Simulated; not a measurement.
# Ti2S2, PBE +U: a self-consistent calculation at fixed positions

Program: an electronic-structure code (development build), plane waves with its own PAW datasets. The cell is a known structure type with other elements put in, at an estimated volume. It was generated, and needn't be a real material.

## Input

Lengths are in Å, energies in eV and positions fractional. Keys for the starting density, mixing and convergence are left out.

```yaml
crystal:
  lattice:
    - [5.19029932, 2.59514966, 2.59514966]
    - [2.59514966, 5.19029932, 2.59514966]
    - [2.59514966, 2.59514966, 5.19029932]
  atoms:
    - { symbol: Ti, position: [0.0, 0.0, 0.0], spin: 1.0 }
    - { symbol: Ti, position: [0.5, 0.5, 0.5], spin: 1.0 }
    - { symbol: S, position: [0.25, 0.25, 0.25] }
    - { symbol: S, position: [0.75, 0.75, 0.75] }
kpoints:
  mp_grid: { grid: [6, 6, 6], shift: [0.5, 0.5, 0.5] }
magnetization:
  spin_polarized: true
scf:
  occupations: { method: fermi_dirac }
hamiltonian:
  pseudopotentials: { kind: paw }
  xc: pbe
  hubbard:
    sites: [{ species: Ti, l: d, u_eff: 1.41 }]
    projectors: all-electron-ortho-atomic
basis:
  ecutwfc: 420
```

## Result

- Free energy: -6805.7962 eV per cell, -1701.4491 eV per atom (its zero depends on the PAW datasets)
- Energy extrapolated to zero smearing: -6805.7707 eV per cell
- Valence electrons: 36
- k-points at the start of the run: 108 (the crystal's symmetry wasn't imposed)
- Spin: collinear
- Total spin moment of the cell: about 0.0 μB

Electrons near each atom are the smooth valence density's integral over a sphere (radii in Å: Ti 1.40, S 1.32). The spheres may overlap, only waves up to 11 Å⁻¹ are summed, and the values aren't ionic charges. The spin moments are the program's own, from other spheres that don't overlap.

| Atom | Electrons | Spin moment, μB |
|---|---|---|
| Ti 1 | 10.80 | 1.37 |
| Ti 2 | 10.80 | -1.37 |
| S 3 | 5.52 | 0.00 |
| S 4 | 5.52 | 0.00 |

Long-wave Fourier components of the smooth valence density, as the integral over the cell of the density times exp(-iG·r), in electrons:

| h k l | d, Å | Re | Im |
|---|---|---|---|
| 2 2 2 | 2.997 | 9.38 | 0.00 |
| 0 1 1 | 2.997 | 9.27 | 0.00 |
| 1 0 1 | 2.997 | 9.27 | 0.00 |
| 1 1 0 | 2.997 | 9.27 | 0.00 |
| 2 1 1 | 2.595 | 16.9 | 0.00 |
| 1 1 2 | 2.595 | 16.9 | 0.00 |
| 1 2 1 | 2.595 | 16.9 | 0.00 |
| 0 1 -1 | 1.835 | 9.54 | 0.00 |
| 1 0 -1 | 1.835 | 9.54 | 0.00 |
| 1 -1 0 | 1.835 | 9.54 | 0.00 |
| 2 3 3 | 1.835 | 9.86 | 0.00 |
| 3 2 3 | 1.835 | 9.86 | 0.00 |
| 3 3 2 | 1.835 | 9.86 | 0.00 |
| 0 2 0 | 1.565 | 6.39 | 0.00 |

This state isn't known to be the ground state.
